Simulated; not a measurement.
# PrAs, r2SCAN: a self-consistent calculation at fixed positions

Program: an electronic-structure code (development build), plane waves with its own PAW datasets. The cell is a known structure type with other elements put in, then strained and with its atoms displaced. It was generated, and needn't be a real material.

## Input

Lengths are in Å, energies in eV and positions fractional. Keys for the starting density, mixing and convergence are left out.

```yaml
crystal:
  lattice:
    - [0.000899, 2.971776, 2.970873]
    - [2.972599, -0.000418, 2.972191]
    - [2.974082, 2.974576, -0.001901]
  atoms:
    - { symbol: Pr, position: [0.005411, 0.995793, 0.008861] }
    - { symbol: As, position: [0.57406, 0.42716, 0.525025] }
kpoints:
  mp_grid: { grid: [5, 5, 5], shift: [0.0, 0.0, 0.5] }
magnetization:
  spin_polarized: false
scf:
  occupations: { method: gaussian, width: 0.0791 }
  lower_state_search: standard
hamiltonian:
  pseudopotentials: { kind: paw }
  xc: r2scan
basis:
  ecutwfc: 500
```

## Result

- Free energy: -11814.9979 eV per cell, -5907.4990 eV per atom (its zero depends on the PAW datasets)
- Energy extrapolated to zero smearing: -11814.9826 eV per cell
- Valence electrons: 28
- k-points at the start of the run: 63
- Spin: not polarised

Electrons near each atom are the smooth valence density's integral over a sphere (radii in Å: Pr 1.40, As 1.40). The spheres may overlap, only waves up to 11 Å⁻¹ are summed, and the values aren't ionic charges.

| Atom | Electrons |
|---|---|
| Pr 1 | 10.41 |
| As 2 | 14.33 |

Long-wave Fourier components of the smooth valence density, as its integral over the cell times exp(-iG·r), in electrons:

| h k l | d, Å | Re | Im |
|---|---|---|---|
| 0 0 1 | 3.435 | -4.30 | 1.37 |
| 0 1 0 | 3.433 | -3.29 | -4.73 |
| 1 1 1 | 3.432 | -4.29 | 1.40 |
| 1 0 0 | 3.431 | -3.25 | 4.75 |
| 1 0 1 | 2.973 | 13.6 | -6.38 |
| 0 1 1 | 2.973 | 15.1 | 2.83 |
| 1 1 0 | 2.973 | 15.5 | -0.12 |
| 0 1 -1 | 2.103 | 8.88 | 4.54 |
| 1 1 2 | 2.103 | 9.85 | -2.69 |
| 1 0 -1 | 2.102 | 9.92 | -2.21 |
| 1 2 1 | 2.102 | 9.94 | 2.06 |
| 1 -1 0 | 2.102 | 7.28 | -6.12 |
| 2 1 1 | 2.101 | 8.80 | -4.67 |
| 1 0 2 | 1.794 | -2.83 | 4.17 |

This state isn't known to be the ground state.
